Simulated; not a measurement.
# KPF6Ga, PBE: a self-consistent calculation at fixed positions

Program: an electronic-structure code (development build), plane waves with its own PAW datasets. The cell is a crystal's, with a point defect. It was generated, and needn't be a real material.

## Input

Lengths are in Å, energies in eV and positions fractional. Keys for the starting density, mixing and convergence are left out.

```yaml
crystal:
  lattice:
    - [3.789138, 2.322164, 2.53004]
    - [-3.730447, 2.156503, 2.586034]
    - [-0.114122, -4.450662, 2.533528]
  atoms:
    - { symbol: K, position: [0.501241, 0.504456, 0.508005] }
    - { symbol: P, position: [0.013441, 0.987981, 0.019839] }
    - { symbol: F, position: [0.25211, 0.246189, 0.885517] }
    - { symbol: F, position: [0.931395, 0.270921, 0.246455] }
    - { symbol: F, position: [0.228601, 0.923007, 0.278515] }
    - { symbol: F, position: [0.749165, 0.776418, 0.076764] }
    - { symbol: F, position: [0.089454, 0.714647, 0.788309] }
    - { symbol: F, position: [0.773495, 0.083048, 0.730002] }
    - { symbol: Ga, position: [0.498546, 0.9969, 0.080834] }
kpoints:
  mp_grid: { grid: [4, 4, 4], shift: [0.0, 0.0, 0.5] }
magnetization:
  spin_polarized: false
scf:
  occupations: { method: fermi_dirac, width: 0.0263 }
  lower_state_search: "off"
hamiltonian:
  pseudopotentials: { kind: paw }
  xc: pbe
basis:
  ecutwfc: 420
```

## Result

- Free energy: -10924.0857 eV per cell, -1213.7873 eV per atom (its zero depends on the PAW datasets)
- Energy extrapolated to zero smearing: -10924.0799 eV per cell
- Valence electrons: 69
- k-points at the start of the run: 32
- Spin: not polarised

Electrons near each atom are the smooth valence density's integral over a sphere (radii in Å: K 1.40, P 1.39, F 0.96, Ga 1.40). The spheres may overlap, only waves up to 11 Å⁻¹ are summed, and the values aren't ionic charges.

| Atom | Electrons |
|---|---|
| K 1 | 7.81 |
| P 2 | 6.88 |
| F 3 | 6.71 |
| F 4 | 6.69 |
| F 5 | 6.86 |
| F 6 | 6.86 |
| F 7 | 6.70 |
| F 8 | 6.70 |
| Ga 9 | 12.81 |

Long-wave Fourier components of the smooth valence density, as its integral over the cell times exp(-iG·r), in electrons:

| h k l | d, Å | Re | Im |
|---|---|---|---|
| 0 0 1 | 5.014 | 16.0 | -4.06 |
| 1 0 0 | 5.006 | -1.74 | -1.06 |
| 0 1 0 | 4.963 | 17.3 | -0.06 |
| 1 0 -1 | 3.909 | -0.04 | -3.97 |
| 0 1 -1 | 3.762 | 15.2 | 8.19 |
| 1 -1 0 | 3.757 | -1.73 | 1.48 |
| 0 1 1 | 3.332 | 15.5 | -4.12 |
| 1 1 0 | 3.331 | -3.04 | 0.20 |
| 1 0 1 | 3.264 | 0.43 | 3.70 |
| 1 1 -1 | 3.072 | -2.33 | -1.80 |
| 1 -1 -1 | 3.070 | -1.95 | -4.91 |
| 1 -1 1 | 2.947 | -4.15 | 4.38 |
| 1 1 1 | 2.550 | -35.7 | 5.31 |
| 0 0 2 | 2.507 | -5.61 | -4.27 |

This state isn't known to be the ground state.
